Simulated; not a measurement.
# Br5Nd, HSE06: a self-consistent calculation at fixed positions

Program: an electronic-structure code (development build), plane waves with its own PAW datasets. The cell is a known structure type with other elements put in, at an estimated volume. It was generated, and needn't be a real material.

## Input

Lengths are in Å, energies in eV and positions fractional. Keys for the starting density, mixing and convergence are left out.

```yaml
crystal:
  lattice:
    - [0.0, 4.52652, 4.52652]
    - [4.52652, 0.0, 4.52652]
    - [4.52652, 4.52652, 0.0]
  atoms:
    - { symbol: Br, position: [0.25, 0.25, 0.25] }
    - { symbol: Nd, position: [0.0, 0.0, 0.0] }
    - { symbol: Br, position: [0.625, 0.625, 0.625] }
    - { symbol: Br, position: [0.125, 0.625, 0.625] }
    - { symbol: Br, position: [0.625, 0.625, 0.125] }
    - { symbol: Br, position: [0.625, 0.125, 0.625] }
kpoints:
  mp_grid: { grid: [2, 2, 2], shift: [0, 0, 0] }
magnetization:
  spin_polarized: false
scf:
  occupations: { method: fermi_dirac }
hamiltonian:
  pseudopotentials: { kind: paw }
  xc: hse06
basis:
  ecutwfc: 420
```

## Result

The hybrid ran on the mesh above. Its free energy and density were then corrected to a 4×4×4 mesh, by adding the change that a PBE run showed between the two meshes.

- Free energy: -21257.8692 eV per cell, -3542.9782 eV per atom (its zero depends on the PAW datasets)
- Valence electrons: 49
- Spin: not polarised

Electrons near each atom are the smooth valence density's integral over a sphere (radii in Å: Br 1.40, Nd 1.40). The spheres may overlap, only waves up to 11 Å⁻¹ are summed, and the values aren't ionic charges.

| Atom | Electrons |
|---|---|
| Br 1 | 6.02 |
| Nd 2 | 11.22 |
| Br 3 | 5.90 |
| Br 4 | 5.90 |
| Br 5 | 5.90 |
| Br 6 | 5.90 |

Long-wave Fourier components of the smooth valence density, as its integral over the cell times exp(-iG·r), in electrons:

| h k l | d, Å | Re | Im |
|---|---|---|---|
| 0 0 1 | 5.227 | 2.70 | 1.97 |
| 0 1 0 | 5.227 | 2.71 | 1.97 |
| 1 0 0 | 5.227 | 2.71 | 1.97 |
| 1 1 1 | 5.227 | 2.71 | -1.97 |
| 0 1 1 | 4.527 | 4.35 | 0.00 |
| 1 0 1 | 4.527 | 4.35 | 0.00 |
| 1 1 0 | 4.527 | 4.35 | 0.00 |
| 1 2 1 | 3.201 | 10.1 | 0.00 |
| 2 1 1 | 3.201 | 10.1 | 0.00 |
| 0 1 -1 | 3.201 | 10.1 | 0.00 |
| 1 0 -1 | 3.201 | 10.1 | 0.00 |
| 1 1 2 | 3.201 | 10.1 | 0.00 |
| 1 -1 0 | 3.201 | 10.1 | 0.00 |
| 0 1 2 | 2.730 | 9.24 | 5.64 |

A later search on this cell and these settings reached a lower state, so the state above isn't the ground state.
